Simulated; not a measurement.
# B4Sm2, PBE: a self-consistent calculation at fixed positions

Program: an electronic-structure code (development build), plane waves with its own PAW datasets. The cell is a known structure type with other elements put in, at an estimated volume. It was generated, and needn't be a real material.

## Input

Lengths are in Å, energies in eV and positions fractional. Keys for the starting density, mixing and convergence are left out.

```yaml
crystal:
  lattice:
    - [0.0, 3.648547, 0.0]
    - [3.648547, 0.0, 0.0]
    - [1.824273, 1.824273, -6.019336]
  atoms:
    - { symbol: B, position: [0.4167, 0.4167, 0.1666] }
    - { symbol: B, position: [0.1667, 0.6667, 0.6666] }
    - { symbol: B, position: [0.3333, 0.8333, 0.3334] }
    - { symbol: B, position: [0.5833, 0.5833, 0.8334] }
    - { symbol: Sm, position: [0.0, 0.0, 0.0] }
    - { symbol: Sm, position: [0.75, 0.25, 0.5] }
kpoints:
  mp_grid: { grid: [5, 5, 3], shift: [0.0, 0.0, 0.0] }
magnetization:
  spin_polarized: false
scf:
  occupations: { method: tetrahedron }
  lower_state_search: "off"
hamiltonian:
  pseudopotentials: { kind: paw }
  xc: pbe
basis:
  ecutwfc: 420
```

## Result

- Free energy: -17104.4220 eV per cell, -2850.7370 eV per atom (its zero depends on the PAW datasets)
- Valence electrons: 44
- k-points at the start of the run: 24
- Spin: not polarised

Electrons near each atom are the smooth valence density's integral over a sphere (radii in Å: B 1.15, Sm 1.40). The spheres may overlap, only waves up to 11 Å⁻¹ are summed, and the values aren't ionic charges.

| Atom | Electrons |
|---|---|
| B 1 | 2.69 |
| B 2 | 2.69 |
| B 3 | 2.69 |
| B 4 | 2.69 |
| Sm 5 | 13.84 |
| Sm 6 | 13.84 |

Long-wave Fourier components of the smooth valence density, as its integral over the cell times exp(-iG·r), in electrons:

| h k l | d, Å | Re | Im |
|---|---|---|---|
| 0 1 0 | 3.492 | 7.00 | -7.00 |
| 0 1 1 | 3.492 | 7.01 | 7.01 |
| 1 0 0 | 3.492 | 7.00 | 7.00 |
| 1 0 1 | 3.492 | 7.01 | -7.01 |
| 0 0 2 | 3.010 | 14.5 | 0.00 |
| 0 1 2 | 2.700 | 7.64 | -7.64 |
| 0 1 -1 | 2.700 | 7.64 | 7.64 |
| 1 0 2 | 2.700 | 7.64 | 7.64 |
| 1 0 -1 | 2.700 | 7.64 | -7.64 |
| 1 1 0 | 2.371 | 14.7 | 0.00 |
| 1 1 2 | 2.371 | 14.7 | 0.00 |
| 1 -1 1 | 2.371 | 14.7 | 0.00 |
| 1 -1 -1 | 2.371 | 14.7 | 0.00 |
| 0 1 -2 | 2.010 | 5.84 | -5.84 |

A later search on this cell and these settings reached a state 3.0 meV per atom lower, so the state above isn't the ground state.
